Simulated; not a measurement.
# Cr3Bi, PBE: a self-consistent calculation at fixed positions

Program: an electronic-structure code (development build), plane waves with its own PAW datasets. The cell is a known structure type with other elements put in, at an estimated volume. It was generated, and needn't be a real material.

## Input

Lengths are in Å, energies in eV and positions fractional. Keys for the starting density, mixing and convergence are left out.

```yaml
crystal:
  lattice:
    - [4.057111, 0.0, 0.0]
    - [0.0, 4.057111, 0.0]
    - [0.0, 0.0, 4.057111]
  atoms:
    - { symbol: Cr, position: [0.0, 0.5, 0.5] }
    - { symbol: Cr, position: [0.5, 0.0, 0.5] }
    - { symbol: Cr, position: [0.5, 0.5, 0.0] }
    - { symbol: Bi, position: [0.0, 0.0, 0.0] }
kpoints:
  mp_grid: { grid: [5, 5, 5], shift: [0.5, 0.5, 0.5] }
magnetization:
  spin_polarized: false
scf:
  occupations: { method: fermi_dirac }
  lower_state_search: "off"
hamiltonian:
  pseudopotentials: { kind: paw }
  xc: pbe
basis:
  ecutwfc: 420
```

## Result

- Free energy: -22526.0238 eV per cell, -5631.5060 eV per atom (its zero depends on the PAW datasets)
- Energy extrapolated to zero smearing: -22525.8383 eV per cell
- Valence electrons: 57
- k-points at the start of the run: 10
- Spin: not polarised

Electrons near each atom are the smooth valence density's integral over a sphere (radii in Å: Cr 1.40, Bi 1.40). The spheres may overlap, only waves up to 11 Å⁻¹ are summed, and the values aren't ionic charges.

| Atom | Electrons |
|---|---|
| Cr 1 | 13.24 |
| Cr 2 | 13.24 |
| Cr 3 | 13.24 |
| Bi 4 | 13.08 |

Long-wave Fourier components of the smooth valence density, as its integral over the cell times exp(-iG·r), in electrons:

| h k l | d, Å | Re | Im |
|---|---|---|---|
| 0 0 1 | 4.057 | -0.88 | 0.00 |
| 0 1 0 | 4.057 | -0.88 | 0.00 |
| 1 0 0 | 4.057 | -0.88 | 0.00 |
| 0 1 1 | 2.869 | -1.54 | 0.00 |
| 0 1 -1 | 2.869 | -1.54 | 0.00 |
| 1 0 1 | 2.869 | -1.54 | 0.00 |
| 1 0 -1 | 2.869 | -1.54 | 0.00 |
| 1 1 0 | 2.869 | -1.54 | 0.00 |
| 1 -1 0 | 2.869 | -1.54 | 0.00 |
| 1 1 1 | 2.342 | 28.8 | 0.00 |
| 1 1 -1 | 2.342 | 28.8 | 0.00 |
| 1 -1 1 | 2.342 | 28.8 | 0.00 |
| 1 -1 -1 | 2.342 | 28.8 | 0.00 |
| 0 0 2 | 2.029 | 24.5 | 0.00 |

This state isn't known to be the ground state.
